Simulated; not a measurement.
# WC3H9, PBE: a self-consistent calculation at fixed positions

Program: an electronic-structure code (development build), plane waves with its own PAW datasets. The system is an isolated atom, molecule or cluster in a periodic box.

## Input

Lengths are in Å, energies in eV and positions fractional. Keys for the starting density, mixing and convergence are left out.

```yaml
crystal:
  lattice:
    - [15.222175, 0.0, 0.0]
    - [0.0, 14.125658, 0.0]
    - [0.0, 0.0, 15.986017]
  atoms:
    - { symbol: W, position: [0.50577703, 0.436419704, 0.488198559] }
    - { symbol: C, position: [0.446069944, 0.431917962, 0.614373743] }
    - { symbol: H, position: [0.407532959, 0.501167203, 0.630291393] }
    - { symbol: H, position: [0.390081235, 0.375406926, 0.617951062] }
    - { symbol: H, position: [0.489024371, 0.416246943, 0.668280727] }
    - { symbol: C, position: [0.601418694, 0.560372032, 0.486500992] }
    - { symbol: H, position: [0.564579897, 0.624593074, 0.50691535] }
    - { symbol: H, position: [0.651635215, 0.549641411, 0.539016422] }
    - { symbol: H, position: [0.629747048, 0.571037051, 0.428484678] }
    - { symbol: C, position: [0.396414583, 0.467020962, 0.391648176] }
    - { symbol: H, position: [0.365812458, 0.539225328, 0.414405302] }
    - { symbol: H, position: [0.422710973, 0.480036362, 0.331719273] }
    - { symbol: H, position: [0.348364785, 0.41380098, 0.392363249] }
kpoints:
  mp_grid: { grid: [1, 1, 1], shift: [0.0, 0.0, 0.0] }
magnetization:
  spin_polarized: false
scf:
  occupations: { method: gaussian, width: 0.0101 }
  lower_state_search: "off"
hamiltonian:
  pseudopotentials: { kind: paw }
  xc: pbe
basis:
  ecutwfc: 420
```

## Result

- Free energy: -11274.7536 eV per cell, -867.2887 eV per atom (its zero depends on the PAW datasets)
- Energy extrapolated to zero smearing: -11274.7463 eV per cell
- Valence electrons: 35
- k-points at the start of the run: 1
- Spin: not polarised

Electrons near each atom are the smooth valence density's integral over a sphere (radii in Å: W 1.40, C 1.06, H 0.66). The spheres may overlap, only waves up to 11 Å⁻¹ are summed, and the values aren't ionic charges.

| Atom | Electrons |
|---|---|
| W 1 | 12.09 |
| C 2 | 4.23 |
| H 3 | 0.78 |
| H 4 | 0.78 |
| H 5 | 0.85 |
| C 6 | 4.36 |
| H 7 | 0.83 |
| H 8 | 0.80 |
| H 9 | 0.94 |
| C 10 | 4.36 |
| H 11 | 0.77 |
| H 12 | 0.91 |
| H 13 | 0.92 |

Long-wave Fourier components of the smooth valence density, as its integral over the cell times exp(-iG·r), in electrons:

| h k l | d, Å | Re | Im |
|---|---|---|---|
| 0 0 1 | 15.986 | -30.3 | -1.12 |
| 1 0 0 | 15.222 | -30.3 | -2.16 |
| 0 1 0 | 14.126 | -31.2 | -6.39 |
| 1 0 1 | 11.024 | 25.7 | 0.89 |
| 1 0 -1 | 11.024 | 27.1 | 0.13 |
| 0 1 1 | 10.585 | 28.0 | 6.46 |
| 0 1 -1 | 10.585 | 26.1 | 3.81 |
| 1 1 0 | 10.354 | 23.9 | 8.35 |
| 1 -1 0 | 10.354 | 30.2 | -4.15 |
| 1 1 1 | 8.691 | -21.0 | -6.39 |
| 1 1 -1 | 8.691 | -20.7 | -5.08 |
| 1 -1 1 | 8.691 | -24.4 | 4.00 |
| 1 -1 -1 | 8.691 | -27.9 | 5.11 |
| 0 0 2 | 7.993 | 19.5 | 2.55 |

This state isn't known to be the ground state.
